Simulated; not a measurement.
# CeN, CAM-B3LYP: a self-consistent calculation at fixed positions

Program: an electronic-structure code (development build), plane waves with its own PAW datasets. The cell is a known structure type with other elements put in, at an estimated volume. It was generated, and needn't be a real material.

## Input

Lengths are in Å, energies in eV and positions fractional. Keys for the starting density, mixing and convergence are left out.

```yaml
crystal:
  lattice:
    - [0.0, 2.474638, 2.474638]
    - [2.474638, 0.0, 2.474638]
    - [2.474638, 2.474638, 0.0]
  atoms:
    - { symbol: Ce, position: [0.0, 0.0, 0.0], spin: 1.0 }
    - { symbol: "N", position: [0.5, 0.5, 0.5] }
kpoints:
  mp_grid: { grid: [6, 6, 6], shift: [0, 0, 0] }
magnetization:
  spin_polarized: true
scf:
  occupations: { method: methfessel_paxton, width: 0.0269 }
hamiltonian:
  pseudopotentials: { kind: paw }
  xc: cam_b3lyp
basis:
  ecutwfc: 420
```

## Result

- Free energy: -6986.9411 eV per cell, -3493.4706 eV per atom (its zero depends on the PAW datasets)
- Energy extrapolated to zero smearing: -6986.9411 eV per cell
- Valence electrons: 17
- k-points at the start of the run: 16
- Spin: collinear
- Total spin moment of the cell: about 1.0 μB

Electrons near each atom are the smooth valence density's integral over a sphere (radii in Å: Ce 1.40, N 1.02). The spheres may overlap, only waves up to 11 Å⁻¹ are summed, and the values aren't ionic charges. The spin moments are the program's own, from other spheres that don't overlap.

| Atom | Electrons | Spin moment, μB |
|---|---|---|
| Ce 1 | 9.53 | 0.90 |
| N 2 | 5.00 | -0.03 |

Long-wave Fourier components of the smooth valence density, as its integral over the cell times exp(-iG·r), in electrons:

| h k l | d, Å | Re | Im |
|---|---|---|---|
| 0 0 1 | 2.857 | 0.82 | 0.00 |
| 0 1 0 | 2.857 | 0.82 | 0.00 |
| 1 0 0 | 2.857 | 0.82 | 0.00 |
| 1 1 1 | 2.857 | 0.82 | 0.00 |
| 0 1 1 | 2.475 | 6.16 | 0.00 |
| 1 0 1 | 2.475 | 6.16 | 0.00 |
| 1 1 0 | 2.475 | 6.16 | 0.00 |
| 1 2 1 | 1.750 | 2.22 | 0.00 |
| 2 1 1 | 1.750 | 2.22 | 0.00 |
| 0 1 -1 | 1.750 | 2.22 | 0.00 |
| 1 0 -1 | 1.750 | 2.22 | 0.00 |
| 1 1 2 | 1.750 | 2.22 | 0.00 |
| 1 -1 0 | 1.750 | 2.22 | 0.00 |
| 1 1 -1 | 1.492 | -1.14 | 0.00 |

This state isn't known to be the ground state. A hybrid can settle in a wrong state on a partly filled d or f shell, so these values are doubtful.
